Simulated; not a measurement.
# Pd2SnTm, PBE: a self-consistent calculation at fixed positions

Program: an electronic-structure code (development build), plane waves with its own PAW datasets. The cell matches entry 1522425 of the Crystallography Open Database, at 0.997 times its volume per atom.

## Input

Lengths are in Å, energies in eV and positions fractional. Keys for the starting density, mixing and convergence are left out.

```yaml
crystal:
  lattice:
    - [0.0, 3.366406, 3.366406]
    - [3.366406, 0.0, 3.366406]
    - [3.366406, 3.366406, 0.0]
  atoms:
    - { symbol: Pd, position: [0.25, 0.25, 0.25] }
    - { symbol: Pd, position: [0.75, 0.75, 0.75] }
    - { symbol: Sn, position: [0.0, 0.0, 0.0] }
    - { symbol: Tm, position: [0.5, 0.5, 0.5] }
kpoints:
  mp_grid: { grid: [5, 5, 5], shift: [0.0, 0.0, 0.0] }
magnetization:
  spin_polarized: false
scf:
  occupations: { method: fermi_dirac }
  lower_state_search: "off"
hamiltonian:
  pseudopotentials: { kind: paw }
  xc: pbe
basis:
  ecutwfc: 420
```

## Result

- Free energy: -32884.3493 eV per cell, -8221.0873 eV per atom (its zero depends on the PAW datasets)
- Energy extrapolated to zero smearing: -32884.1265 eV per cell
- Valence electrons: 73
- k-points at the start of the run: 10
- Spin: not polarised

Electrons near each atom are the smooth valence density's integral over a sphere (radii in Å: Pd 1.40, Sn 1.40, Tm 1.40). The spheres may overlap, only waves up to 11 Å⁻¹ are summed, and the values aren't ionic charges.

| Atom | Electrons |
|---|---|
| Pd 1 | 17.32 |
| Pd 2 | 17.32 |
| Sn 3 | 12.29 |
| Tm 4 | 20.96 |

Long-wave Fourier components of the smooth valence density, as its integral over the cell times exp(-iG·r), in electrons:

| h k l | d, Å | Re | Im |
|---|---|---|---|
| 0 0 1 | 3.887 | -8.07 | 0.00 |
| 0 1 0 | 3.887 | -8.07 | 0.00 |
| 1 0 0 | 3.887 | -8.07 | 0.00 |
| 1 1 1 | 3.887 | -8.07 | 0.00 |
| 0 1 1 | 3.366 | 0.33 | 0.00 |
| 1 0 1 | 3.366 | 0.33 | 0.00 |
| 1 1 0 | 3.366 | 0.33 | 0.00 |
| 0 1 -1 | 2.380 | 38.6 | 0.00 |
| 1 0 -1 | 2.380 | 38.6 | 0.00 |
| 1 1 2 | 2.380 | 38.6 | 0.00 |
| 1 2 1 | 2.380 | 38.6 | 0.00 |
| 1 -1 0 | 2.380 | 38.6 | 0.00 |
| 2 1 1 | 2.380 | 38.6 | 0.00 |
| 1 1 -1 | 2.030 | -6.49 | 0.00 |

This state isn't known to be the ground state.
